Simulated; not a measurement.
# Zr2Si2Se2, PBE: a self-consistent calculation at fixed positions

Program: an electronic-structure code (development build), plane waves with its own PAW datasets. The cell is a known structure type with other elements put in, then strained and with its atoms displaced. It was generated, and needn't be a real material.

## Input

Lengths are in Å, energies in eV and positions fractional. Keys for the starting density, mixing and convergence are left out.

```yaml
crystal:
  lattice:
    - [3.479365, 0.073554, -0.012947]
    - [0.073554, 3.489592, -0.075096]
    - [-0.029674, -0.172122, 7.94925]
  atoms:
    - { symbol: Zr, position: [0.991884, 0.482432, 0.239686] }
    - { symbol: Zr, position: [0.584627, 0.960864, 0.753605] }
    - { symbol: Si, position: [0.965781, 0.985731, 0.018247] }
    - { symbol: Si, position: [0.481203, 0.491282, 0.033722] }
    - { symbol: Se, position: [0.007913, 0.518345, 0.604432] }
    - { symbol: Se, position: [0.476008, 0.950248, 0.369038] }
kpoints:
  mp_grid: { grid: [5, 5, 3], shift: [0.5, 0.5, 0.5] }
magnetization:
  spin_polarized: false
scf:
  occupations: { method: fermi_dirac }
  lower_state_search: "off"
hamiltonian:
  pseudopotentials: { kind: paw }
  xc: pbe
basis:
  ecutwfc: 420
```

## Result

- Free energy: -20580.0933 eV per cell, -3430.0156 eV per atom (its zero depends on the PAW datasets)
- Energy extrapolated to zero smearing: -20580.0669 eV per cell
- Valence electrons: 64
- k-points at the start of the run: 38
- Spin: not polarised

Electrons near each atom are the smooth valence density's integral over a sphere (radii in Å: Zr 1.40, Si 1.40, Se 1.40). The spheres may overlap, only waves up to 11 Å⁻¹ are summed, and the values aren't ionic charges.

| Atom | Electrons |
|---|---|
| Zr 1 | 10.80 |
| Zr 2 | 10.31 |
| Si 3 | 4.07 |
| Si 4 | 4.08 |
| Se 5 | 15.34 |
| Se 6 | 15.33 |

Long-wave Fourier components of the smooth valence density, as the integral over the cell of the density times exp(-iG·r), in electrons:

| h k l | d, Å | Re | Im |
|---|---|---|---|
| 0 0 1 | 7.944 | -14.5 | -2.94 |
| 0 0 2 | 3.972 | -9.57 | -1.57 |
| 0 1 0 | 3.485 | -0.78 | 6.03 |
| 1 0 0 | 3.477 | 1.16 | 1.71 |
| 0 1 -1 | 3.243 | 1.86 | -1.44 |
| 1 0 -1 | 3.192 | 2.83 | -1.49 |
| 1 0 1 | 3.178 | -4.84 | 5.23 |
| 0 1 1 | 3.142 | 0.79 | -5.51 |
| 0 1 -2 | 2.677 | -0.95 | -21.0 |
| 0 0 3 | 2.648 | 11.5 | 2.28 |
| 1 0 -2 | 2.624 | 1.66 | 17.5 |
| 1 0 2 | 2.608 | 3.51 | -22.8 |
| 0 1 2 | 2.566 | -5.01 | 19.1 |
| 1 1 0 | 2.515 | -26.1 | -1.82 |

This state isn't known to be the ground state.
